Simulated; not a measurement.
# Mn6Zn2N2, r2SCAN: a self-consistent calculation at fixed positions

Program: an electronic-structure code (development build), plane waves with its own PAW datasets. The cell is a slab in vacuum. It was generated, and needn't be a real material.

## Input

Lengths are in Å, energies in eV and positions fractional. Keys for the starting density, mixing and convergence are left out.

```yaml
crystal:
  lattice:
    - [3.91168, 0.0, 0.0]
    - [0.018696, 3.906843, 0.0]
    - [0.0, 0.0, 14.990657]
  atoms:
    - { symbol: Mn, position: [0.013504, 0.484762, 0.067377], spin: 4.5 }
    - { symbol: Mn, position: [0.957191, 0.479255, 0.325161], spin: 4.5 }
    - { symbol: Mn, position: [0.503593, 0.976634, 0.065151], spin: 4.5 }
    - { symbol: Mn, position: [0.509424, 0.027858, 0.32599], spin: 4.5 }
    - { symbol: Mn, position: [0.51747, 0.490547, 0.198383], spin: 4.5 }
    - { symbol: Mn, position: [0.481897, 0.499733, 0.457505], spin: 4.5 }
    - { symbol: Zn, position: [0.003506, 0.026868, 0.189537] }
    - { symbol: Zn, position: [0.999544, 0.007865, 0.457747] }
    - { symbol: "N", position: [0.498798, 0.529304, 0.059491] }
    - { symbol: "N", position: [0.5186, 0.506587, 0.325124] }
kpoints:
  mp_grid: { grid: [5, 5, 1], shift: [0.5, 0.0, 0.0] }
magnetization:
  spin_polarized: true
scf:
  occupations: { method: gaussian, width: 0.1933 }
hamiltonian:
  pseudopotentials: { kind: paw }
  xc: r2scan
basis:
  ecutwfc: 500
```

## Result

- Free energy: -30844.9933 eV per cell, -3084.4993 eV per atom (its zero depends on the PAW datasets)
- Energy extrapolated to zero smearing: -30844.9431 eV per cell
- Valence electrons: 124
- k-points at the start of the run: 13
- Spin: collinear
- Total spin moment of the cell: about 7.2 μB

Electrons near each atom are the smooth valence density's integral over a sphere (radii in Å: Mn 1.40, Zn 1.40, N 1.02). The spheres may overlap, only waves up to 11 Å⁻¹ are summed, and the values aren't ionic charges. The spin moments are the program's own, from other spheres that don't overlap.

| Atom | Electrons | Spin moment, μB |
|---|---|---|
| Mn 1 | 14.66 | -3.18 |
| Mn 2 | 15.14 | -2.65 |
| Mn 3 | 14.86 | 2.93 |
| Mn 4 | 14.91 | 2.77 |
| Mn 5 | 14.81 | 2.95 |
| Mn 6 | 14.20 | 3.51 |
| Zn 7 | 11.52 | -0.05 |
| Zn 8 | 11.24 | -0.08 |
| N 9 | 5.15 | -0.02 |
| N 10 | 5.38 | -0.02 |

Long-wave Fourier components of the smooth valence density, as its integral over the cell times exp(-iG·r), in electrons:

| h k l | d, Å | Re | Im |
|---|---|---|---|
| 0 0 1 | 14.991 | -0.71 | -76.2 |
| 0 0 2 | 7.495 | 5.57 | -0.74 |
| 0 0 3 | 4.997 | 3.52 | -29.0 |
| 1 0 0 | 3.912 | -12.7 | 3.36 |
| 0 1 0 | 3.907 | -12.6 | -4.93 |
| 1 0 1 | 3.785 | 4.23 | 6.81 |
| 1 0 -1 | 3.785 | -4.17 | -8.95 |
| 0 1 1 | 3.781 | -4.89 | 10.6 |
| 0 1 -1 | 3.781 | 4.80 | -5.62 |
| 0 0 4 | 3.748 | 3.04 | -13.7 |
| 1 0 2 | 3.468 | -2.79 | -6.51 |
| 1 0 -2 | 3.468 | 2.52 | -3.15 |
| 0 1 2 | 3.465 | 2.77 | 3.34 |
| 0 1 -2 | 3.465 | -1.90 | 4.91 |

This state isn't known to be the ground state.
